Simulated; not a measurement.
# Sn2I2Co2, PBE: a self-consistent calculation at fixed positions

Program: an electronic-structure code (development build), plane waves with its own PAW datasets. The cell is a known structure type with other elements put in, then strained and with its atoms displaced. It was generated, and needn't be a real material.

## Input

Lengths are in Å, energies in eV and positions fractional. Keys for the starting density, mixing and convergence are left out.

```yaml
crystal:
  lattice:
    - [2.508988, 4.227668, -0.060731]
    - [-2.326995, 4.122595, -0.137864]
    - [0.097503, -0.144938, 5.98936]
  atoms:
    - { symbol: Sn, position: [0.419825, 0.287587, 0.262445] }
    - { symbol: Sn, position: [0.66789, 0.66599, 0.719356] }
    - { symbol: I, position: [0.34001, 0.361999, 0.774863] }
    - { symbol: I, position: [0.667976, 0.675969, 0.296753] }
    - { symbol: Co, position: [0.993805, 0.008014, 0.986834] }
    - { symbol: Co, position: [0.011484, 0.019599, 0.5084] }
kpoints:
  mp_grid: { grid: [4, 5, 3], shift: [0.0, 0.0, 0.5] }
magnetization:
  spin_polarized: false
scf:
  occupations: { method: fermi_dirac }
  lower_state_search: "off"
hamiltonian:
  pseudopotentials: { kind: paw }
  xc: pbe
basis:
  ecutwfc: 420
```

## Result

- Free energy: -37316.8835 eV per cell, -6219.4806 eV per atom (its zero depends on the PAW datasets)
- Energy extrapolated to zero smearing: -37316.7255 eV per cell
- Valence electrons: 96
- k-points at the start of the run: 31
- Spin: not polarised

Electrons near each atom are the smooth valence density's integral over a sphere (radii in Å: Sn 1.40, I 1.40, Co 1.39). The spheres may overlap, only waves up to 11 Å⁻¹ are summed, and the values aren't ionic charges.

| Atom | Electrons |
|---|---|
| Sn 1 | 12.44 |
| Sn 2 | 12.51 |
| I 3 | 15.21 |
| I 4 | 15.35 |
| Co 5 | 16.20 |
| Co 6 | 16.29 |

Long-wave Fourier components of the smooth valence density, as its integral over the cell times exp(-iG·r), in electrons:

| h k l | d, Å | Re | Im |
|---|---|---|---|
| 0 0 1 | 5.982 | -5.17 | 2.39 |
| 1 0 0 | 4.263 | 1.76 | 3.88 |
| 1 1 0 | 4.168 | 9.98 | -0.35 |
| 0 1 0 | 4.101 | 7.44 | -1.99 |
| 1 1 -1 | 3.501 | 5.45 | 5.28 |
| 1 0 1 | 3.479 | 8.70 | 0.73 |
| 0 1 -1 | 3.469 | -0.22 | -1.15 |
| 1 0 -1 | 3.464 | -4.41 | -8.70 |
| 1 1 1 | 3.344 | -0.31 | 9.87 |
| 0 1 1 | 3.302 | 3.00 | -6.66 |
| 0 0 2 | 2.991 | -8.51 | 7.62 |
| 1 1 -2 | 2.489 | 35.4 | -3.45 |
| 0 1 -2 | 2.480 | 34.3 | 1.01 |
| 2 1 0 | 2.457 | 49.7 | -10.3 |

This state isn't known to be the ground state.
